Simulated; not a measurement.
# Lu2B2Au2, RPBE with spin-orbit coupling: a self-consistent calculation at fixed positions

Program: an electronic-structure code (development build), plane waves with its own PAW datasets. The cell is a known structure type with other elements put in, at an estimated volume. It was generated, and needn't be a real material.

## Input

Lengths are in Å, energies in eV and positions fractional. Keys for the starting density, mixing and convergence are left out.

```yaml
crystal:
  lattice:
    - [2.023683, 3.505122, 0.0]
    - [-2.023683, 3.505122, 0.0]
    - [0.0, 0.0, 6.782919]
  atoms:
    - { symbol: Lu, position: [0.0, 0.0, 0.0] }
    - { symbol: Lu, position: [0.0, 0.0, 0.5] }
    - { symbol: B, position: [0.3333, 0.3334, 0.295] }
    - { symbol: B, position: [0.3334, 0.3333, 0.705] }
    - { symbol: Au, position: [0.6667, 0.6666, 0.222] }
    - { symbol: Au, position: [0.6666, 0.6667, 0.778] }
kpoints:
  mp_grid: { grid: [5, 5, 3], shift: [0.0, 0.0, 0.0] }
magnetization:
  noncollinear: true
  spin_orbit: true
scf:
  occupations: { method: fermi_dirac }
hamiltonian:
  pseudopotentials: { kind: paw_fr }
  xc: rpbe
basis:
  ecutwfc: 420
```

## Result

- Free energy: -56240.8167 eV per cell, -9373.4694 eV per atom (its zero depends on the PAW datasets)
- Energy extrapolated to zero smearing: -56240.7673 eV per cell
- Valence electrons: 94
- k-points at the start of the run: 24
- Spin: spinor wavefunctions, with every site's spin moment under 0.01 μB

Electrons near each atom are the smooth valence density's integral over a sphere (radii in Å: Lu 1.40, B 1.15, Au 1.40). The spheres may overlap, only waves up to 11 Å⁻¹ are summed, and the values aren't ionic charges.

| Atom | Electrons |
|---|---|
| Lu 1 | 23.06 |
| Lu 2 | 22.95 |
| B 3 | 2.54 |
| B 4 | 2.54 |
| Au 5 | 18.15 |
| Au 6 | 18.15 |

Long-wave Fourier components of the smooth valence density, as its integral over the cell times exp(-iG·r), in electrons:

| h k l | d, Å | Re | Im |
|---|---|---|---|
| 0 0 1 | 6.783 | 4.53 | 0.00 |
| 1 1 0 | 3.505 | 22.4 | -19.9 |
| 0 1 0 | 3.505 | 22.4 | 19.9 |
| 1 0 0 | 3.505 | 22.4 | 19.9 |
| 0 0 2 | 3.392 | 9.84 | 0.00 |
| 1 1 1 | 3.114 | -1.68 | -4.41 |
| 1 1 -1 | 3.114 | -1.68 | -4.41 |
| 0 1 1 | 3.114 | -1.69 | 4.41 |
| 0 1 -1 | 3.114 | -1.68 | 4.39 |
| 1 0 1 | 3.114 | -1.68 | 4.39 |
| 1 0 -1 | 3.114 | -1.69 | 4.41 |
| 1 1 2 | 2.437 | 39.4 | 13.9 |
| 1 1 -2 | 2.437 | 39.4 | 13.9 |
| 0 1 2 | 2.437 | 39.4 | -13.9 |

This state isn't known to be the ground state.
